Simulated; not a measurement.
# InNSc3Se3Na6, PBE: a self-consistent calculation at fixed positions

Program: an electronic-structure code (development build), plane waves with its own PAW datasets. The cell is a stack of two films. It was generated, and needn't be a real material.

## Input

Lengths are in Å, energies in eV and positions fractional. Keys for the starting density, mixing and convergence are left out.

```yaml
crystal:
  lattice:
    - [4.664647, -0.164422, -0.047747]
    - [-0.164422, 4.661377, 0.125957]
    - [-0.16408, 0.432844, 15.918046]
  atoms:
    - { symbol: In, position: [0.286609, 0.059571, 0.196168] }
    - { symbol: "N", position: [0.7797, 0.579026, 0.071631] }
    - { symbol: Sc, position: [0.281378, 0.572849, 0.066633] }
    - { symbol: Sc, position: [0.775524, 0.099047, 0.065417] }
    - { symbol: Sc, position: [0.755076, 0.564466, 0.198979] }
    - { symbol: Se, position: [0.199345, 0.668036, 0.460234] }
    - { symbol: Se, position: [0.634436, 0.148951, 0.696884] }
    - { symbol: Se, position: [0.156035, 0.668489, 0.934366] }
    - { symbol: Na, position: [0.13202, 0.149427, 0.348382] }
    - { symbol: Na, position: [0.652, 0.664128, 0.583237] }
    - { symbol: Na, position: [0.207896, 0.151714, 0.804616] }
    - { symbol: Na, position: [0.652398, 0.667261, 0.353515] }
    - { symbol: Na, position: [0.176942, 0.16836, 0.582129] }
    - { symbol: Na, position: [0.673083, 0.664996, 0.802478] }
kpoints:
  mp_grid: { grid: [4, 4, 2], shift: [0.0, 0.5, 0.0] }
magnetization:
  spin_polarized: false
scf:
  occupations: { method: fermi_dirac }
hamiltonian:
  pseudopotentials: { kind: paw }
  xc: pbe
basis:
  ecutwfc: 420
```

## Result

- Free energy: -37724.0913 eV per cell, -2694.5779 eV per atom (its zero depends on the PAW datasets)
- Energy extrapolated to zero smearing: -37724.0182 eV per cell
- Valence electrons: 153
- k-points at the start of the run: 16
- Spin: not polarised

Electrons near each atom are the smooth valence density's integral over a sphere (radii in Å: In 1.40, N 1.02, Sc 1.40, Se 1.40, Na 1.40). The spheres may overlap, only waves up to 11 Å⁻¹ are summed, and the values aren't ionic charges.

| Atom | Electrons |
|---|---|
| In 1 | 11.58 |
| N 2 | 4.82 |
| Sc 3 | 9.89 |
| Sc 4 | 9.47 |
| Sc 5 | 9.69 |
| Se 6 | 15.02 |
| Se 7 | 15.07 |
| Se 8 | 15.19 |
| Na 9 | 8.39 |
| Na 10 | 8.27 |
| Na 11 | 8.30 |
| Na 12 | 8.35 |
| Na 13 | 8.28 |
| Na 14 | 8.28 |

Long-wave Fourier components of the smooth valence density, as its integral over the cell times exp(-iG·r), in electrons:

| h k l | d, Å | Re | Im |
|---|---|---|---|
| 0 0 1 | 15.899 | 5.67 | -4.47 |
| 0 0 2 | 7.949 | 1.13 | -10.8 |
| 0 0 3 | 5.300 | -2.37 | -12.2 |
| 1 0 0 | 4.655 | -0.72 | -12.1 |
| 0 1 0 | 4.648 | -7.00 | 14.0 |
| 0 1 1 | 4.526 | 2.80 | 9.90 |
| 1 0 -1 | 4.489 | 12.2 | 9.34 |
| 1 0 1 | 4.447 | -1.17 | -5.63 |
| 0 1 -1 | 4.399 | -13.9 | -3.29 |
| 0 1 2 | 4.109 | -41.3 | 17.3 |
| 1 0 -2 | 4.049 | -3.98 | -35.9 |
| 1 0 2 | 3.986 | 38.2 | -7.93 |
| 0 0 4 | 3.975 | -5.14 | -2.16 |
| 0 1 -2 | 3.922 | -0.34 | 34.8 |

This state isn't known to be the ground state.
